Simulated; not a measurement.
# Ba2O6HoSb, PBE: a self-consistent calculation at fixed positions

Program: an electronic-structure code (development build), plane waves with its own PAW datasets. The cell is a known structure type with other elements put in, then strained and with its atoms displaced. It was generated, and needn't be a real material.

## Input

Lengths are in Å, energies in eV and positions fractional. Keys for the starting density, mixing and convergence are left out.

```yaml
crystal:
  lattice:
    - [0.014237, 4.354146, 4.227367]
    - [4.257014, -0.002408, 4.244011]
    - [4.266863, 4.380639, -0.012256]
  atoms:
    - { symbol: Ba, position: [0.234682, 0.245823, 0.26072] }
    - { symbol: Ba, position: [0.756218, 0.738609, 0.745678] }
    - { symbol: O, position: [0.750687, 0.237297, 0.249716] }
    - { symbol: O, position: [0.23274, 0.770891, 0.243141] }
    - { symbol: O, position: [0.219834, 0.766324, 0.7791] }
    - { symbol: O, position: [0.766809, 0.248891, 0.759923] }
    - { symbol: O, position: [0.223315, 0.245811, 0.780692] }
    - { symbol: O, position: [0.779451, 0.756197, 0.225741] }
    - { symbol: Ho, position: [0.501366, 0.525632, 0.497261] }
    - { symbol: Sb, position: [0.998269, 0.993783, 0.010491] }
kpoints:
  mp_grid: { grid: [4, 4, 4], shift: [0.0, 0.0, 0.0] }
magnetization:
  spin_polarized: false
scf:
  occupations: { method: fermi_dirac }
  lower_state_search: "off"
hamiltonian:
  pseudopotentials: { kind: paw }
  xc: pbe
basis:
  ecutwfc: 420
```

## Result

- Free energy: -33115.1785 eV per cell, -3311.5179 eV per atom (its zero depends on the PAW datasets)
- Energy extrapolated to zero smearing: -33114.7916 eV per cell
- Valence electrons: 92
- k-points at the start of the run: 36
- Spin: not polarised

Electrons near each atom are the smooth valence density's integral over a sphere (radii in Å: Ba 1.40, O 0.95, Ho 1.40, Sb 1.40). The spheres may overlap, only waves up to 11 Å⁻¹ are summed, and the values aren't ionic charges.

| Atom | Electrons |
|---|---|
| Ba 1 | 7.35 |
| Ba 2 | 7.35 |
| O 3 | 5.66 |
| O 4 | 5.67 |
| O 5 | 5.72 |
| O 6 | 5.64 |
| O 7 | 5.66 |
| O 8 | 5.75 |
| Ho 9 | 19.08 |
| Sb 10 | 13.81 |

Long-wave Fourier components of the smooth valence density, as its integral over the cell times exp(-iG·r), in electrons:

| h k l | d, Å | Re | Im |
|---|---|---|---|
| 0 0 1 | 4.969 | -2.69 | -1.16 |
| 0 1 0 | 4.954 | -3.52 | 3.07 |
| 1 1 1 | 4.950 | -2.99 | 2.29 |
| 1 0 0 | 4.929 | -0.51 | 0.38 |
| 1 0 1 | 4.369 | 26.9 | -0.77 |
| 0 1 1 | 4.255 | 26.7 | -2.94 |
| 1 1 0 | 4.242 | 26.7 | -2.70 |
| 1 1 2 | 3.057 | 20.4 | -1.18 |
| 0 1 -1 | 3.054 | 20.3 | 0.06 |
| 1 -1 0 | 3.039 | 20.3 | 0.15 |
| 2 1 1 | 3.033 | 20.4 | 0.14 |
| 1 2 1 | 3.006 | 19.4 | -3.91 |
| 1 0 -1 | 3.002 | 20.7 | -0.99 |
| 1 0 2 | 2.629 | -4.00 | -1.37 |

This state isn't known to be the ground state.
